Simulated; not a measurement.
# F6MnRh2Na, r2SCAN with spin-orbit coupling: a self-consistent calculation at fixed positions

Program: an electronic-structure code (development build), plane waves with its own PAW datasets. The cell is a known structure type with other elements put in, at an estimated volume. It was generated, and needn't be a real material.

## Input

Lengths are in Å, energies in eV and positions fractional. Keys for the starting density, mixing and convergence are left out.

```yaml
crystal:
  lattice:
    - [0.0, 5.163426, 0.0]
    - [5.163426, 0.0, 0.0]
    - [2.581713, 2.581713, -3.77982]
  atoms:
    - { symbol: F, position: [0.231, 0.231, 0.538] }
    - { symbol: F, position: [0.769, 0.769, 0.462] }
    - { symbol: Mn, position: [0.0, 0.0, 0.0] }
    - { symbol: Rh, position: [0.75, 0.25, 0.5] }
    - { symbol: Rh, position: [0.25, 0.75, 0.5] }
    - { symbol: F, position: [0.221, 0.221, 0.0] }
    - { symbol: F, position: [0.221, 0.779, 0.0] }
    - { symbol: F, position: [0.779, 0.779, 0.0] }
    - { symbol: F, position: [0.779, 0.221, 0.0] }
    - { symbol: Na, position: [0.5, 0.5, 0.0] }
kpoints:
  mp_grid: { grid: [4, 4, 5], shift: [0.5, 0.5, 0.5] }
magnetization:
  noncollinear: true
  spin_orbit: true
scf:
  occupations: { method: gaussian, width: 0.0201 }
hamiltonian:
  pseudopotentials: { kind: paw_fr }
  xc: r2scan
basis:
  ecutwfc: 500
```

## Result

- Free energy: -23057.4188 eV per cell, -2305.7419 eV per atom (its zero depends on the PAW datasets)
- Energy extrapolated to zero smearing: -23057.4182 eV per cell
- Valence electrons: 100
- k-points at the start of the run: 26
- Spin: spinor wavefunctions, with every site's spin moment under 0.01 μB

Electrons near each atom are the smooth valence density's integral over a sphere (radii in Å: F 0.96, Mn 1.40, Rh 1.40, Na 1.40). The spheres may overlap, only waves up to 11 Å⁻¹ are summed, and the values aren't ionic charges.

| Atom | Electrons |
|---|---|
| F 1 | 6.82 |
| F 2 | 6.82 |
| Mn 3 | 20.41 |
| Rh 4 | 15.81 |
| Rh 5 | 15.81 |
| F 6 | 6.92 |
| F 7 | 6.92 |
| F 8 | 6.92 |
| F 9 | 6.92 |
| Na 10 | 9.24 |

Long-wave Fourier components of the smooth valence density, as its integral over the cell times exp(-iG·r), in electrons:

| h k l | d, Å | Re | Im |
|---|---|---|---|
| 0 1 0 | 4.264 | 10.5 | 0.00 |
| 0 1 1 | 4.264 | 10.5 | 0.00 |
| 1 0 0 | 4.264 | 10.5 | 0.00 |
| 1 0 1 | 4.264 | 10.5 | 0.00 |
| 0 0 1 | 3.780 | 5.98 | 0.00 |
| 1 1 1 | 3.651 | 6.50 | 0.00 |
| 1 -1 0 | 3.651 | 6.50 | 0.00 |
| 1 1 0 | 2.626 | 25.8 | 0.00 |
| 1 1 2 | 2.626 | 25.8 | 0.00 |
| 1 -1 1 | 2.626 | 25.8 | 0.00 |
| 1 -1 -1 | 2.626 | 25.8 | 0.00 |
| 0 2 1 | 2.582 | 25.8 | 0.00 |
| 2 0 1 | 2.582 | 25.8 | 0.00 |
| 0 1 2 | 2.265 | 2.74 | 0.00 |

A later search on this cell and these settings reached a state 296 meV per atom lower, so the state above isn't the ground state.
